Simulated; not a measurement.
# F6CoSn, PBE +U: a self-consistent calculation at fixed positions

Program: an electronic-structure code (development build), plane waves with its own PAW datasets. The cell is strained, with displaced atoms. It was generated, and needn't be a real material. It carries a charge of +1 e.

## Input

Lengths are in Å, energies in eV and positions fractional. Keys for the starting density, mixing and convergence are left out.

```yaml
crystal:
  lattice:
    - [5.230166, -0.004681, 0.001595]
    - [-2.619137, 4.536138, -0.00171]
    - [0.004124, -3.023468, 4.670778]
  atoms:
    - { symbol: F, position: [0.426844, 0.24443, 0.250889] }
    - { symbol: F, position: [0.980982, 0.396402, 0.231535] }
    - { symbol: F, position: [0.835329, 0.837251, 0.245799] }
    - { symbol: F, position: [0.562883, 0.752884, 0.772903] }
    - { symbol: F, position: [0.977676, 0.547898, 0.747283] }
    - { symbol: F, position: [0.184326, 0.141833, 0.750642] }
    - { symbol: Co, position: [0.497481, 0.991573, 0.512998] }
    - { symbol: Sn, position: [0.008366, 0.013434, 0.019656] }
kpoints:
  mp_grid: { grid: [4, 5, 4], shift: [0.5, 0.0, 0.5] }
magnetization:
  spin_polarized: true
scf:
  occupations: { method: fermi_dirac, width: 0.074 }
hamiltonian:
  pseudopotentials: { kind: paw }
  xc: pbe
  hubbard:
    projectors: all-electron-ortho-atomic
    sites: [{ species: Co, l: d, u_eff: 2.93 }]
total_charge: 1
basis:
  ecutwfc: 420
```

## Result

- Free energy: -16000.3569 eV per cell, -2000.0446 eV per atom (its zero depends on the PAW datasets)
- Energy extrapolated to zero smearing: -16000.2990 eV per cell
- Valence electrons: 72
- k-points at the start of the run: 40
- Spin: collinear
- Total spin moment of the cell: about 4.0 μB

Electrons near each atom are the smooth valence density's integral over a sphere (radii in Å: F 0.96, Co 1.39, Sn 1.40). The spheres may overlap, only waves up to 11 Å⁻¹ are summed, and the values aren't ionic charges. The spin moments are the program's own, from other spheres that don't overlap.

| Atom | Electrons | Spin moment, μB |
|---|---|---|
| F 1 | 6.63 | 0.16 |
| F 2 | 6.68 | 0.11 |
| F 3 | 6.69 | 0.10 |
| F 4 | 6.57 | 0.24 |
| F 5 | 6.56 | 0.25 |
| F 6 | 6.64 | 0.12 |
| Co 7 | 15.18 | 2.80 |
| Sn 8 | 13.05 | 0.00 |

Eigenvalues of the Hubbard occupation matrices (spin up; spin down):

- Co 7 3d: 1.00 1.00 1.00 1.00 1.00; 0.01 0.05 0.06 0.98 0.98

Long-wave Fourier components of the smooth valence density, as the integral over the cell of the density times exp(-iG·r), in electrons:

| h k l | d, Å | Re | Im |
|---|---|---|---|
| 0 0 1 | 4.670 | -2.17 | -0.17 |
| 0 1 -1 | 4.314 | 3.68 | -0.45 |
| 1 -1 0 | 4.313 | 2.25 | -0.14 |
| 1 0 0 | 4.308 | 2.83 | 0.16 |
| 1 -1 1 | 3.808 | 18.9 | -2.01 |
| 0 1 0 | 3.805 | 19.4 | -1.53 |
| 1 0 -1 | 3.802 | 17.0 | 3.29 |
| 0 1 -2 | 2.772 | 23.5 | 4.11 |
| 1 -1 -1 | 2.771 | 22.5 | 3.43 |
| 1 0 1 | 2.771 | 24.0 | -2.32 |
| 1 -2 1 | 2.619 | 7.84 | 0.22 |
| 2 -1 0 | 2.615 | 5.74 | -2.12 |
| 1 1 -1 | 2.615 | 4.27 | 1.53 |
| 1 -1 2 | 2.384 | -9.61 | 3.11 |

This state isn't known to be the ground state.
